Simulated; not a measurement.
# O4H4TiGd4, PBE: a self-consistent calculation at fixed positions

Program: an electronic-structure code (development build), plane waves with its own PAW datasets. The cell is a known structure type with other elements put in, then strained and with its atoms displaced. It was generated, and needn't be a real material.

## Input

Lengths are in Å, energies in eV and positions fractional. Keys for the starting density, mixing and convergence are left out.

```yaml
crystal:
  lattice:
    - [0.008071, 3.35278, 0.000839]
    - [7.052995, -1.65945, 0.015818]
    - [-3.072169, 1.667137, -7.598051]
  atoms:
    - { symbol: O, position: [0.35116, 0.088886, 0.425993] }
    - { symbol: O, position: [0.633269, 0.968805, 0.588089] }
    - { symbol: H, position: [0.606202, 0.248797, 0.00616] }
    - { symbol: H, position: [0.366806, 0.761481, 0.000119] }
    - { symbol: H, position: [0.109983, 0.597406, 0.34956] }
    - { symbol: H, position: [0.841288, 0.396004, 0.62938] }
    - { symbol: Ti, position: [0.977181, 0.00396, 0.006327] }
    - { symbol: Gd, position: [0.528618, 0.251278, 0.317406] }
    - { symbol: Gd, position: [0.474124, 0.713929, 0.662434] }
    - { symbol: O, position: [0.95163, 0.083732, 0.208053] }
    - { symbol: O, position: [0.04781, 0.863394, 0.774132] }
    - { symbol: Gd, position: [0.844753, 0.907497, 0.327808] }
    - { symbol: Gd, position: [0.255275, 0.123127, 0.660416] }
kpoints:
  mp_grid: { grid: [6, 3, 3], shift: [0.0, 0.0, 0.0] }
magnetization:
  spin_polarized: false
scf:
  occupations: { method: fermi_dirac }
  lower_state_search: "off"
hamiltonian:
  pseudopotentials: { kind: paw }
  xc: pbe
basis:
  ecutwfc: 420
```

## Result

- Free energy: -42132.8293 eV per cell, -3240.9869 eV per atom (its zero depends on the PAW datasets)
- Energy extrapolated to zero smearing: -42131.6576 eV per cell
- Valence electrons: 112
- k-points at the start of the run: 28
- Spin: not polarised

Electrons near each atom are the smooth valence density's integral over a sphere (radii in Å: O 0.95, H 0.66, Ti 1.40, Gd 1.40). The spheres may overlap, only waves up to 11 Å⁻¹ are summed, and the values aren't ionic charges.

| Atom | Electrons |
|---|---|
| O 1 | 6.34 |
| O 2 | 6.13 |
| H 3 | 0.57 |
| H 4 | 0.57 |
| H 5 | 0.58 |
| H 6 | 0.60 |
| Ti 7 | 12.88 |
| Gd 8 | 17.39 |
| Gd 9 | 16.59 |
| O 10 | 6.39 |
| O 11 | 6.01 |
| Gd 12 | 17.03 |
| Gd 13 | 17.38 |

Long-wave Fourier components of the smooth valence density, as its integral over the cell times exp(-iG·r), in electrons:

| h k l | d, Å | Re | Im |
|---|---|---|---|
| 0 0 1 | 7.591 | -27.5 | -1.56 |
| 0 1 0 | 6.535 | 48.7 | -3.53 |
| 0 1 -1 | 6.256 | 12.6 | 7.25 |
| 0 1 1 | 4.226 | -21.8 | -3.17 |
| 0 1 -2 | 4.003 | -8.10 | -0.41 |
| 0 0 2 | 3.796 | -20.3 | -5.06 |
| 0 2 -1 | 3.523 | -2.20 | 9.72 |
| 0 2 0 | 3.268 | -1.88 | -7.88 |
| 1 0 0 | 3.242 | -5.60 | -0.78 |
| 1 -1 1 | 3.235 | -2.77 | 0.59 |
| 0 2 -2 | 3.128 | 36.6 | -1.43 |
| 1 0 1 | 3.119 | 38.8 | -2.72 |
| 1 -1 0 | 3.114 | 23.3 | -4.35 |
| 1 0 -1 | 2.861 | 1.06 | 8.22 |

This state isn't known to be the ground state.
